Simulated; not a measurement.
# Tm2Se6Yb2, r2SCAN: a self-consistent calculation at fixed positions

Program: an electronic-structure code (development build), plane waves with its own PAW datasets. The cell is a known structure type with other elements put in, at an estimated volume. It was generated, and needn't be a real material.

## Input

Lengths are in Å, energies in eV and positions fractional. Keys for the starting density, mixing and convergence are left out.

```yaml
crystal:
  lattice:
    - [4.04797438, 0.0, 0.0]
    - [2.02398668, -6.52503633, 0.0]
    - [0.0, 0.0, -9.89868008]
  atoms:
    - { symbol: Tm, position: [0.74759, 0.50482, 0.75] }
    - { symbol: Tm, position: [0.25241, 0.49518, 0.25] }
    - { symbol: Se, position: [0.0831, 0.8338, 0.75] }
    - { symbol: Se, position: [0.9169, 0.1662, 0.25] }
    - { symbol: Yb, position: [0.0, 0.0, 0.0] }
    - { symbol: Yb, position: [0.0, 0.0, 0.5] }
    - { symbol: Se, position: [0.35719, 0.28562, 0.9393] }
    - { symbol: Se, position: [0.64281, 0.71438, 0.4393] }
    - { symbol: Se, position: [0.64281, 0.71438, 0.0607] }
    - { symbol: Se, position: [0.35719, 0.28562, 0.5607] }
kpoints:
  mp_grid: { grid: [5, 3, 2], shift: [0.0, 0.0, 0.5] }
magnetization:
  spin_polarized: false
scf:
  occupations: { method: cold, width: 0.1662 }
  lower_state_search: standard
hamiltonian:
  pseudopotentials: { kind: paw }
  xc: r2scan
basis:
  ecutwfc: 500
```

## Result

- Free energy: -86341.5310 eV per cell, -8634.1531 eV per atom (its zero depends on the PAW datasets)
- Energy extrapolated to zero smearing: -86341.6060 eV per cell
- Valence electrons: 190
- k-points at the start of the run: 8
- Spin: not polarised

Electrons near each atom are the smooth valence density's integral over a sphere (radii in Å: Tm 1.40, Se 1.40, Yb 1.40). The spheres may overlap, only waves up to 11 Å⁻¹ are summed, and the values aren't ionic charges.

| Atom | Electrons |
|---|---|
| Tm 1 | 20.64 |
| Tm 2 | 20.64 |
| Se 3 | 15.14 |
| Se 4 | 15.14 |
| Yb 5 | 22.04 |
| Yb 6 | 22.04 |
| Se 7 | 15.06 |
| Se 8 | 15.06 |
| Se 9 | 15.06 |
| Se 10 | 15.06 |

Long-wave Fourier components of the smooth valence density, as its integral over the cell times exp(-iG·r), in electrons:

| h k l | d, Å | Re | Im |
|---|---|---|---|
| 0 1 0 | 6.525 | 3.76 | 0.00 |
| 0 1 1 | 5.448 | -5.19 | 0.00 |
| 0 1 -1 | 5.448 | 5.19 | 0.00 |
| 0 0 2 | 4.949 | 14.1 | 0.00 |
| 0 1 2 | 3.943 | 52.3 | 0.00 |
| 0 1 -2 | 3.943 | 52.3 | 0.00 |
| 1 0 0 | 3.866 | 27.0 | 0.00 |
| 1 1 0 | 3.866 | 27.0 | 0.00 |
| 1 0 1 | 3.601 | -8.06 | 0.00 |
| 1 0 -1 | 3.601 | 8.06 | 0.00 |
| 1 1 1 | 3.601 | 8.06 | 0.00 |
| 1 1 -1 | 3.601 | -8.06 | 0.00 |
| 0 2 0 | 3.263 | 14.2 | 0.00 |
| 0 2 1 | 3.099 | -24.6 | 0.00 |

This state isn't known to be the ground state.
